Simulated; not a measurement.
# Pb4Sr4, r2SCAN0: a self-consistent calculation at fixed positions

Program: an electronic-structure code (development build), plane waves with its own PAW datasets. The cell is strained, with displaced atoms. It was generated, and needn't be a real material.

## Input

Lengths are in Å, energies in eV and positions fractional. Keys for the starting density, mixing and convergence are left out.

```yaml
crystal:
  lattice:
    - [5.156421, -0.007347, 0.011416]
    - [2.576589, -6.116336, -4.720755]
    - [-2.597738, 6.132849, -4.753897]
  atoms:
    - { symbol: Pb, position: [0.422146, 0.429515, 0.317404] }
    - { symbol: Pb, position: [0.449369, 0.956029, 0.776584] }
    - { symbol: Pb, position: [0.548526, 0.063699, 0.203074] }
    - { symbol: Pb, position: [0.58675, 0.559264, 0.719733] }
    - { symbol: Sr, position: [0.141704, 0.768635, 0.033425] }
    - { symbol: Sr, position: [0.148804, 0.203355, 0.519282] }
    - { symbol: Sr, position: [0.900905, 0.73978, 0.481315] }
    - { symbol: Sr, position: [0.806437, 0.264824, 0.006267] }
kpoints:
  mp_grid: { grid: [2, 2, 1], shift: [0, 0, 0] }
magnetization:
  spin_polarized: false
scf:
  occupations: { method: cold, width: 0.0291 }
hamiltonian:
  pseudopotentials: { kind: paw }
  xc: r2scan0
basis:
  ecutwfc: 500
```

## Result

The hybrid ran on the mesh above. Its free energy and density were then corrected to a 4×3×3 mesh, by adding the change that an r2SCAN run showed between the two meshes.

- Free energy: -61897.9872 eV per cell, -7737.2484 eV per atom (its zero depends on the PAW datasets)
- Valence electrons: 96
- k-points at the start of the run: 4
- Spin: not polarised

Electrons near each atom are the smooth valence density's integral over a sphere (radii in Å: Pb 1.40, Sr 1.40). The spheres may overlap, only waves up to 11 Å⁻¹ are summed, and the values aren't ionic charges.

| Atom | Electrons |
|---|---|
| Pb 1 | 12.20 |
| Pb 2 | 12.16 |
| Pb 3 | 12.21 |
| Pb 4 | 12.11 |
| Sr 5 | 7.96 |
| Sr 6 | 7.99 |
| Sr 7 | 7.97 |
| Sr 8 | 7.98 |

Long-wave Fourier components of the smooth valence density, as its integral over the cell times exp(-iG·r), in electrons:

| h k l | d, Å | Re | Im |
|---|---|---|---|
| 0 0 1 | 7.505 | -1.88 | -0.81 |
| 0 1 0 | 7.480 | 2.73 | -1.96 |
| 0 1 -1 | 6.121 | 23.5 | 0.05 |
| 1 1 -1 | 4.757 | -18.0 | 1.74 |
| 1 0 0 | 4.747 | -22.5 | -0.04 |
| 0 1 1 | 4.737 | -3.09 | -0.13 |
| 1 0 -1 | 4.537 | 1.31 | 5.74 |
| 1 1 0 | 4.521 | -0.64 | 1.48 |
| 0 0 2 | 3.753 | -9.24 | -1.43 |
| 0 1 -2 | 3.753 | -1.22 | 5.59 |
| 0 2 -1 | 3.743 | -3.39 | -1.00 |
| 0 2 0 | 3.740 | 5.69 | -2.40 |
| 1 1 -2 | 3.652 | 11.0 | 0.94 |
| 1 2 -1 | 3.638 | 5.01 | 7.42 |

This state isn't known to be the ground state.
